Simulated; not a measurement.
# Cu2S8K4Nb2, PBEsol: a self-consistent calculation at fixed positions

Program: an electronic-structure code (development build), plane waves with its own PAW datasets. The cell is a slab in vacuum. It was generated, and needn't be a real material.

## Input

Lengths are in Å, energies in eV and positions fractional. Keys for the starting density, mixing and convergence are left out.

```yaml
crystal:
  lattice:
    - [12.178853, 0.0, 0.0]
    - [0.506499, 7.259319, 0.0]
    - [0.0, 0.0, 21.41043473]
  atoms:
    - { symbol: Cu, position: [0.164696, 0.029929, 0.58202267] }
    - { symbol: Cu, position: [0.700854, 0.564967, 0.51663207] }
    - { symbol: S, position: [0.299536, 0.897123, 0.49930485] }
    - { symbol: S, position: [0.332204, 0.377053, 0.45861802] }
    - { symbol: S, position: [0.06564, 0.25503, 0.52189899] }
    - { symbol: S, position: [0.037742, 0.779447, 0.59503075] }
    - { symbol: S, position: [0.542532, 0.679898, 0.60299732] }
    - { symbol: S, position: [0.618402, 0.499769, 0.41886839] }
    - { symbol: S, position: [0.781724, 0.287567, 0.56737393] }
    - { symbol: S, position: [0.807163, 0.839493, 0.49672321] }
    - { symbol: K, position: [0.555197, 0.114556, 0.49959759] }
    - { symbol: K, position: [0.877848, 0.212337, 0.40905465] }
    - { symbol: K, position: [0.3239, 0.492373, 0.58822226] }
    - { symbol: K, position: [0.07932, 0.678255, 0.44157068] }
    - { symbol: Nb, position: [0.215944, 0.143888, 0.45537451] }
    - { symbol: Nb, position: [0.73914, 0.741108, 0.39700268] }
kpoints:
  mp_grid: { grid: [2, 3, 1], shift: [0.5, 0.5, 0.0] }
magnetization:
  spin_polarized: false
scf:
  occupations: { method: cold, width: 0.1005 }
  lower_state_search: "off"
hamiltonian:
  pseudopotentials: { kind: paw }
  xc: pbesol
efield:
  axis: 3
  dipole_correction: true
  amplitude: 0.29
basis:
  ecutwfc: 420
```

## Result

- Free energy: -35308.5689 eV per cell, -2206.7856 eV per atom (its zero depends on the PAW datasets)
- Energy extrapolated to zero smearing: -35308.5676 eV per cell
- Valence electrons: 148
- k-points at the start of the run: 3
- Spin: not polarised

Electrons near each atom are the smooth valence density's integral over a sphere (radii in Å: Cu 1.40, S 1.32, K 1.40, Nb 1.40). The spheres may overlap, only waves up to 11 Å⁻¹ are summed, and the values aren't ionic charges.

| Atom | Electrons |
|---|---|
| Cu 1 | 18.24 |
| Cu 2 | 18.27 |
| S 3 | 5.35 |
| S 4 | 5.30 |
| S 5 | 5.21 |
| S 6 | 4.94 |
| S 7 | 4.91 |
| S 8 | 5.20 |
| S 9 | 4.93 |
| S 10 | 5.13 |
| K 11 | 7.79 |
| K 12 | 7.79 |
| K 13 | 7.82 |
| K 14 | 7.79 |
| Nb 15 | 11.47 |
| Nb 16 | 11.10 |

Long-wave Fourier components of the smooth valence density, as its integral over the cell times exp(-iG·r), in electrons:

| h k l | d, Å | Re | Im |
|---|---|---|---|
| 0 0 1 | 21.410 | -133 | 2.33 |
| 1 0 0 | 12.149 | 7.00 | 1.72 |
| 0 0 2 | 10.705 | 95.2 | -4.35 |
| 1 0 1 | 10.567 | 8.43 | -1.23 |
| 1 0 -1 | 10.567 | -19.5 | -1.05 |
| 1 0 2 | 8.032 | -19.4 | 0.34 |
| 1 0 -2 | 8.032 | 22.5 | 0.48 |
| 0 1 0 | 7.259 | -0.93 | 3.84 |
| 0 0 3 | 7.137 | -48.4 | 5.36 |
| 0 1 1 | 6.875 | 0.86 | 2.01 |
| 0 1 -1 | 6.875 | 0.99 | -5.55 |
| 1 1 0 | 6.432 | -0.81 | -33.5 |
| 1 1 1 | 6.160 | 7.35 | 41.7 |
| 1 1 -1 | 6.160 | -3.43 | 19.4 |

This state isn't known to be the ground state.
